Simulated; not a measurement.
# Nb2O6Li2, r2SCAN: a self-consistent calculation at fixed positions

Program: an electronic-structure code (development build), plane waves with its own PAW datasets. The cell matches entry 1541936 of the Crystallography Open Database, at 1.032 times its volume per atom.

## Input

Lengths are in Å, energies in eV and positions fractional. Keys for the starting density, mixing and convergence are left out.

```yaml
crystal:
  lattice:
    - [5.202584, 0.0, 0.0]
    - [-2.601292, 4.505579, 0.0]
    - [-2.601292, 1.501856, 4.669772]
  atoms:
    - { symbol: Nb, position: [0.0, 0.0, 0.0] }
    - { symbol: Nb, position: [0.5, 0.5, 0.5] }
    - { symbol: O, position: [0.1036, 0.306, 0.1581] }
    - { symbol: O, position: [0.694, 0.6395, 0.1581] }
    - { symbol: O, position: [0.3605, 0.8964, 0.1581] }
    - { symbol: O, position: [0.194, 0.3964, 0.6581] }
    - { symbol: O, position: [0.8605, 0.806, 0.6581] }
    - { symbol: O, position: [0.6036, 0.1395, 0.6581] }
    - { symbol: Li, position: [0.225, 0.775, 0.675] }
    - { symbol: Li, position: [0.725, 0.275, 0.175] }
kpoints:
  mp_grid: { grid: [4, 4, 4], shift: [0.0, 0.0, 0.5] }
magnetization:
  spin_polarized: false
scf:
  occupations: { method: cold, width: 0.1235 }
  lower_state_search: "off"
hamiltonian:
  pseudopotentials: { kind: paw }
  xc: r2scan
basis:
  ecutwfc: 500
```

## Result

- Free energy: -12960.1690 eV per cell, -1296.0169 eV per atom (its zero depends on the PAW datasets)
- Energy extrapolated to zero smearing: -12960.1690 eV per cell
- Valence electrons: 68
- k-points at the start of the run: 10
- Spin: not polarised

Electrons near each atom are the smooth valence density's integral over a sphere (radii in Å: Nb 1.40, O 0.95, Li 1.40). The spheres may overlap, only waves up to 11 Å⁻¹ are summed, and the values aren't ionic charges.

| Atom | Electrons |
|---|---|
| Nb 1 | 11.85 |
| Nb 2 | 11.85 |
| O 3 | 5.77 |
| O 4 | 5.77 |
| O 5 | 5.77 |
| O 6 | 5.77 |
| O 7 | 5.77 |
| O 8 | 5.77 |
| Li 9 | 3.44 |
| Li 10 | 3.44 |

Long-wave Fourier components of the smooth valence density, as its integral over the cell times exp(-iG·r), in electrons:

| h k l | d, Å | Re | Im |
|---|---|---|---|
| 0 1 1 | 3.789 | 14.9 | 2.73 |
| 1 0 -1 | 3.789 | 14.9 | -2.73 |
| 1 -1 0 | 3.789 | 14.9 | 2.73 |
| 1 0 1 | 2.765 | 11.0 | 1.28 |
| 0 1 -1 | 2.765 | 11.0 | -1.28 |
| 1 -1 -2 | 2.765 | 11.0 | -1.28 |
| 1 1 0 | 2.601 | 3.20 | 0.00 |
| 1 -2 -1 | 2.601 | 3.20 | 0.00 |
| 2 -1 -1 | 2.601 | 3.20 | 0.00 |
| 0 0 2 | 2.335 | -1.12 | -23.0 |
| 1 1 1 | 2.272 | -14.4 | -9.43 |
| 1 1 -1 | 2.272 | 14.4 | -9.43 |
| 1 -2 0 | 2.272 | -14.4 | -9.43 |
| 1 -2 -2 | 2.272 | 14.4 | -9.43 |

This state isn't known to be the ground state.
